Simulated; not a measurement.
# TlBiGe2Br4O2, a composed functional: a self-consistent calculation at fixed positions

Program: an electronic-structure code (development build), plane waves with its own PAW datasets. The cell is a stack of two films. It was generated, and needn't be a real material.

## Input

Lengths are in Å, energies in eV and positions fractional. Keys for the starting density, mixing and convergence are left out.

```yaml
crystal:
  lattice:
    - [7.633071, 0.102817, -0.027036]
    - [-0.054289, -4.096253, 0.001842]
    - [-0.028793, -0.003714, 8.253361]
  atoms:
    - { symbol: Tl, position: [0.872771, 0.435888, 0.103812] }
    - { symbol: Bi, position: [0.373643, 0.916791, 0.102943] }
    - { symbol: Ge, position: [0.073715, 0.915665, 0.324558] }
    - { symbol: Ge, position: [0.50147, 0.445283, 0.280051] }
    - { symbol: Br, position: [0.711311, 0.893324, 0.570872] }
    - { symbol: Br, position: [0.359424, 0.372963, 0.809388] }
    - { symbol: Br, position: [0.139308, 0.849627, 0.568273] }
    - { symbol: Br, position: [0.921704, 0.323097, 0.799289] }
    - { symbol: O, position: [0.549584, 0.373458, 0.574275] }
    - { symbol: O, position: [0.537582, 0.807737, 0.816368] }
kpoints:
  mp_grid: { grid: [3, 5, 2], shift: [0.5, 0.5, 0.5] }
magnetization:
  spin_polarized: false
scf:
  occupations: { method: fermi_dirac, width: 0.0284 }
  lower_state_search: "off"
hamiltonian:
  pseudopotentials: { kind: paw }
  xc:
    exchange: { pbe: { weight: 1.0, kappa: 0.837, mu: 0.2216 } }
    correlation: pbe
basis:
  ecutwfc: 420
```

## Result

- Free energy: -44707.4363 eV per cell, -4470.7436 eV per atom (its zero depends on the PAW datasets)
- Energy extrapolated to zero smearing: -44707.4235 eV per cell
- Valence electrons: 96
- k-points at the start of the run: 15
- Spin: not polarised

Electrons near each atom are the smooth valence density's integral over a sphere (radii in Å: Tl 1.40, Bi 1.40, Ge 1.40, Br 1.40, O 0.95). The spheres may overlap, only waves up to 11 Å⁻¹ are summed, and the values aren't ionic charges.

| Atom | Electrons |
|---|---|
| Tl 1 | 11.23 |
| Bi 2 | 12.82 |
| Ge 3 | 12.98 |
| Ge 4 | 12.64 |
| Br 5 | 5.79 |
| Br 6 | 5.87 |
| Br 7 | 6.27 |
| Br 8 | 6.05 |
| O 9 | 5.29 |
| O 10 | 5.31 |

Long-wave Fourier components of the smooth valence density, as its integral over the cell times exp(-iG·r), in electrons:

| h k l | d, Å | Re | Im |
|---|---|---|---|
| 0 0 1 | 8.253 | 1.84 | -14.9 |
| 1 0 0 | 7.631 | -9.80 | -4.30 |
| 1 0 -1 | 5.623 | 3.68 | 0.94 |
| 1 0 1 | 5.583 | -9.28 | -3.14 |
| 0 0 2 | 4.127 | -13.5 | -6.87 |
| 0 1 0 | 4.095 | -1.01 | 3.83 |
| 2 0 0 | 3.815 | 22.6 | 5.82 |
| 0 1 1 | 3.670 | -1.23 | -3.18 |
| 0 1 -1 | 3.667 | -7.36 | -2.03 |
| 1 -1 0 | 3.649 | 1.80 | -15.5 |
| 1 0 -2 | 3.640 | -0.41 | -0.56 |
| 1 0 2 | 3.619 | 8.94 | 7.43 |
| 1 1 0 | 3.569 | 17.0 | -11.7 |
| 2 0 -1 | 3.473 | -5.03 | 35.8 |

This state isn't known to be the ground state.
